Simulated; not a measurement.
# Re2Ag2O8, PBE: a self-consistent calculation at fixed positions

Program: an electronic-structure code (development build), plane waves with its own PAW datasets. The cell is disordered. It was generated, and needn't be a real material.

## Input

Lengths are in Å, energies in eV and positions fractional. Keys for the starting density, mixing and convergence are left out.

```yaml
crystal:
  lattice:
    - [4.799625, -0.970522, -0.245366]
    - [0.593383, 5.691354, -0.936997]
    - [-0.223353, 1.096031, 6.262415]
  atoms:
    - { symbol: Re, position: [0.643768, 0.132792, 0.455911] }
    - { symbol: Re, position: [0.084719, 0.8521, 0.26205] }
    - { symbol: Ag, position: [0.387556, 0.526277, 0.980046] }
    - { symbol: Ag, position: [0.88232, 0.774075, 0.78082] }
    - { symbol: O, position: [0.845618, 0.36497, 0.153671] }
    - { symbol: O, position: [0.586993, 0.948965, 0.076572] }
    - { symbol: O, position: [0.986432, 0.496339, 0.502767] }
    - { symbol: O, position: [0.810324, 0.34044, 0.8419] }
    - { symbol: O, position: [0.175456, 0.217338, 0.672154] }
    - { symbol: O, position: [0.418284, 0.48367, 0.585985] }
    - { symbol: O, position: [0.190109, 0.307187, 0.330648] }
    - { symbol: O, position: [0.549299, 0.675142, 0.353194] }
kpoints:
  mp_grid: { grid: [4, 3, 3], shift: [0.0, 0.5, 0.0] }
magnetization:
  spin_polarized: false
scf:
  occupations: { method: fermi_dirac }
  lower_state_search: "off"
hamiltonian:
  pseudopotentials: { kind: paw }
  xc: pbe
basis:
  ecutwfc: 420
```

## Result

- Free energy: -41417.9800 eV per cell, -3451.4983 eV per atom (its zero depends on the PAW datasets)
- Energy extrapolated to zero smearing: -41417.7424 eV per cell
- Valence electrons: 116
- k-points at the start of the run: 19
- Spin: not polarised

Electrons near each atom are the smooth valence density's integral over a sphere (radii in Å: Re 1.40, Ag 1.40, O 0.95). The spheres may overlap, only waves up to 11 Å⁻¹ are summed, and the values aren't ionic charges.

| Atom | Electrons |
|---|---|
| Re 1 | 12.70 |
| Re 2 | 12.74 |
| Ag 3 | 17.71 |
| Ag 4 | 17.74 |
| O 5 | 5.22 |
| O 6 | 5.26 |
| O 7 | 5.25 |
| O 8 | 5.22 |
| O 9 | 5.22 |
| O 10 | 5.23 |
| O 11 | 5.24 |
| O 12 | 5.26 |

Long-wave Fourier components of the smooth valence density, as the integral over the cell of the density times exp(-iG·r), in electrons:

| h k l | d, Å | Re | Im |
|---|---|---|---|
| 0 0 1 | 6.317 | -0.72 | -1.13 |
| 0 1 0 | 5.777 | -13.9 | 6.72 |
| 1 0 0 | 4.851 | 2.79 | 5.47 |
| 0 1 -1 | 4.271 | -6.43 | 19.7 |
| 0 1 1 | 4.255 | -13.1 | 3.53 |
| 1 0 -1 | 4.087 | 3.33 | -8.37 |
| 1 -1 0 | 3.883 | 10.4 | 4.67 |
| 1 0 1 | 3.646 | -13.2 | 3.22 |
| 1 1 0 | 3.567 | 5.23 | 18.9 |
| 1 -1 -1 | 3.452 | 3.22 | -9.01 |
| 1 1 -1 | 3.231 | 19.2 | 8.04 |
| 1 -1 1 | 3.180 | 9.83 | 19.8 |
| 0 0 2 | 3.159 | -0.90 | 10.6 |
| 1 1 1 | 2.994 | 2.03 | -8.61 |

This state isn't known to be the ground state.
